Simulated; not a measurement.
# Zr8O15, PBE: a self-consistent calculation at fixed positions

Program: an electronic-structure code (development build), plane waves with its own PAW datasets. The cell is a crystal's, with a point defect. It was generated, and needn't be a real material.

## Input

Lengths are in Å, energies in eV and positions fractional. Keys for the starting density, mixing and convergence are left out.

```yaml
crystal:
  lattice:
    - [0.0, 5.1491129, 5.1491129]
    - [5.1491129, 0.0, 5.1491129]
    - [5.1491129, 5.1491129, 0.0]
  atoms:
    - { symbol: Zr, position: [0.003625085, 0.003625085, 0.003625085], spin: 0.25 }
    - { symbol: Zr, position: [0.003625085, 0.003625085, 0.489124746], spin: 0.25 }
    - { symbol: Zr, position: [0.003625085, 0.489124746, 0.003625085], spin: 0.25 }
    - { symbol: Zr, position: [0.0, 0.5, 0.5] }
    - { symbol: Zr, position: [0.489124746, 0.003625085, 0.003625085], spin: 0.25 }
    - { symbol: Zr, position: [0.5, 0.0, 0.5] }
    - { symbol: Zr, position: [0.5, 0.5, 0.0] }
    - { symbol: Zr, position: [0.5, 0.5, 0.5] }
    - { symbol: O, position: [0.125, 0.125, 0.125] }
    - { symbol: O, position: [0.125, 0.125, 0.625] }
    - { symbol: O, position: [0.125, 0.625, 0.125] }
    - { symbol: O, position: [0.125, 0.625, 0.625] }
    - { symbol: O, position: [0.625, 0.125, 0.125] }
    - { symbol: O, position: [0.625, 0.125, 0.625] }
    - { symbol: O, position: [0.625, 0.625, 0.125] }
    - { symbol: O, position: [0.625, 0.625, 0.625] }
    - { symbol: O, position: [0.375, 0.375, 0.375] }
    - { symbol: O, position: [0.375, 0.375, 0.875] }
    - { symbol: O, position: [0.375, 0.875, 0.375] }
    - { symbol: O, position: [0.375, 0.875, 0.875] }
    - { symbol: O, position: [0.875, 0.375, 0.375] }
    - { symbol: O, position: [0.875, 0.375, 0.875] }
    - { symbol: O, position: [0.875, 0.875, 0.375] }
kpoints:
  mp_grid: { grid: [3, 3, 3], shift: [0.0, 0.0, 0.0] }
magnetization:
  spin_polarized: true
scf:
  occupations: { method: fermi_dirac }
hamiltonian:
  pseudopotentials: { kind: paw }
  xc: pbe
basis:
  ecutwfc: 420
total_charge: 1
```

## Result

- Free energy: -42033.5246 eV per cell, -1827.5445 eV per atom (its zero depends on the PAW datasets)
- Energy extrapolated to zero smearing: -42033.5193 eV per cell
- Valence electrons: 185
- k-points at the start of the run: 4
- Spin: collinear
- Total spin moment of the cell: about 1.0 μB

Electrons near each atom are the smooth valence density's integral over a sphere (radii in Å: Zr 1.40, O 0.95). The spheres may overlap, only waves up to 11 Å⁻¹ are summed, and the values aren't ionic charges. The spin moments are the program's own, from other spheres that don't overlap.

| Atom | Electrons | Spin moment, μB |
|---|---|---|
| Zr 1 | 10.01 | 0.04 |
| Zr 2 | 10.01 | 0.04 |
| Zr 3 | 10.01 | 0.04 |
| Zr 4 | 10.02 | 0.00 |
| Zr 5 | 10.01 | 0.04 |
| Zr 6 | 10.02 | 0.00 |
| Zr 7 | 10.02 | 0.00 |
| Zr 8 | 10.02 | 0.00 |
| O 9 | 5.80 | 0.04 |
| O 10 | 5.74 | 0.02 |
| O 11 | 5.74 | 0.02 |
| O 12 | 5.74 | 0.02 |
| O 13 | 5.74 | 0.02 |
| O 14 | 5.74 | 0.02 |
| O 15 | 5.74 | 0.02 |
| O 16 | 5.76 | 0.00 |
| O 17 | 5.76 | 0.01 |
| O 18 | 5.76 | 0.00 |
| O 19 | 5.76 | 0.00 |
| O 20 | 5.76 | 0.00 |
| O 21 | 5.76 | 0.00 |
| O 22 | 5.76 | 0.00 |
| O 23 | 5.76 | 0.00 |

Long-wave Fourier components of the smooth valence density, as its integral over the cell times exp(-iG·r), in electrons:

| h k l | d, Å | Re | Im |
|---|---|---|---|
| 0 0 1 | 5.946 | -4.01 | -5.26 |
| 0 1 0 | 5.946 | -4.01 | -5.26 |
| 1 0 0 | 5.946 | -4.01 | -5.26 |
| 1 1 1 | 5.946 | 4.01 | -5.26 |
| 0 1 1 | 5.149 | 0.00 | -7.13 |
| 1 0 1 | 5.149 | 0.00 | -7.13 |
| 1 1 0 | 5.149 | 0.00 | -7.13 |
| 1 2 1 | 3.641 | 4.97 | 0.00 |
| 2 1 1 | 3.641 | 4.97 | 0.00 |
| 0 1 -1 | 3.641 | -4.97 | 0.00 |
| 1 0 -1 | 3.641 | -4.97 | 0.00 |
| 1 1 2 | 3.641 | 4.97 | 0.00 |
| 1 -1 0 | 3.641 | -4.97 | 0.00 |
| 0 1 2 | 3.105 | 3.23 | -3.54 |

This state isn't known to be the ground state.
